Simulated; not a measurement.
# NdB2Ru3, PBE: a self-consistent calculation at fixed positions

Program: an electronic-structure code (development build), plane waves with its own PAW datasets. The cell is strained, with displaced atoms. It was generated, and needn't be a real material.

## Input

Lengths are in Å, energies in eV and positions fractional. Keys for the starting density, mixing and convergence are left out.

```yaml
crystal:
  lattice:
    - [5.578078, -0.026001, -0.018393]
    - [-2.811556, 4.826358, 0.012719]
    - [-0.009997, 0.002211, 3.052715]
  atoms:
    - { symbol: Nd, position: [0.988883, 0.990287, 0.015631] }
    - { symbol: B, position: [0.314663, 0.639617, 0.993778] }
    - { symbol: B, position: [0.649083, 0.348808, 0.989762] }
    - { symbol: Ru, position: [0.496382, 0.983842, 0.521677] }
    - { symbol: Ru, position: [0.477893, 0.492373, 0.525373] }
    - { symbol: Ru, position: [0.999537, 0.506467, 0.495263] }
kpoints:
  mp_grid: { grid: [4, 4, 6], shift: [0.5, 0.5, 0.5] }
magnetization:
  spin_polarized: false
scf:
  occupations: { method: gaussian, width: 0.0651 }
  lower_state_search: "off"
hamiltonian:
  pseudopotentials: { kind: paw }
  xc: pbe
basis:
  ecutwfc: 420
```

## Result

- Free energy: -25279.8395 eV per cell, -4213.3066 eV per atom (its zero depends on the PAW datasets)
- Energy extrapolated to zero smearing: -25279.8258 eV per cell
- Valence electrons: 68
- k-points at the start of the run: 48
- Spin: not polarised

Electrons near each atom are the smooth valence density's integral over a sphere (radii in Å: Nd 1.40, B 1.15, Ru 1.40). The spheres may overlap, only waves up to 11 Å⁻¹ are summed, and the values aren't ionic charges.

| Atom | Electrons |
|---|---|
| Nd 1 | 11.64 |
| B 2 | 3.21 |
| B 3 | 2.99 |
| Ru 4 | 15.31 |
| Ru 5 | 15.57 |
| Ru 6 | 15.43 |

Long-wave Fourier components of the smooth valence density, as its integral over the cell times exp(-iG·r), in electrons:

| h k l | d, Å | Re | Im |
|---|---|---|---|
| 1 -1 0 | 4.846 | -4.61 | 1.61 |
| 0 1 0 | 4.813 | -5.66 | 1.76 |
| 1 0 0 | 4.807 | -4.99 | -1.61 |
| 0 0 1 | 3.053 | -19.7 | 2.13 |
| 1 -2 0 | 2.793 | -0.80 | 1.78 |
| 2 -1 0 | 2.789 | -0.68 | -2.04 |
| 1 1 0 | 2.770 | -1.04 | 2.00 |
| 1 -1 -1 | 2.590 | 12.9 | -0.92 |
| 1 0 -1 | 2.583 | 11.9 | 4.81 |
| 0 1 1 | 2.580 | 12.2 | -1.05 |
| 0 1 -1 | 2.576 | 12.1 | 0.05 |
| 1 -1 1 | 2.575 | 12.4 | -1.15 |
| 1 0 1 | 2.571 | 12.3 | -1.74 |
| 2 -2 0 | 2.423 | 26.0 | 0.70 |

This state isn't known to be the ground state.
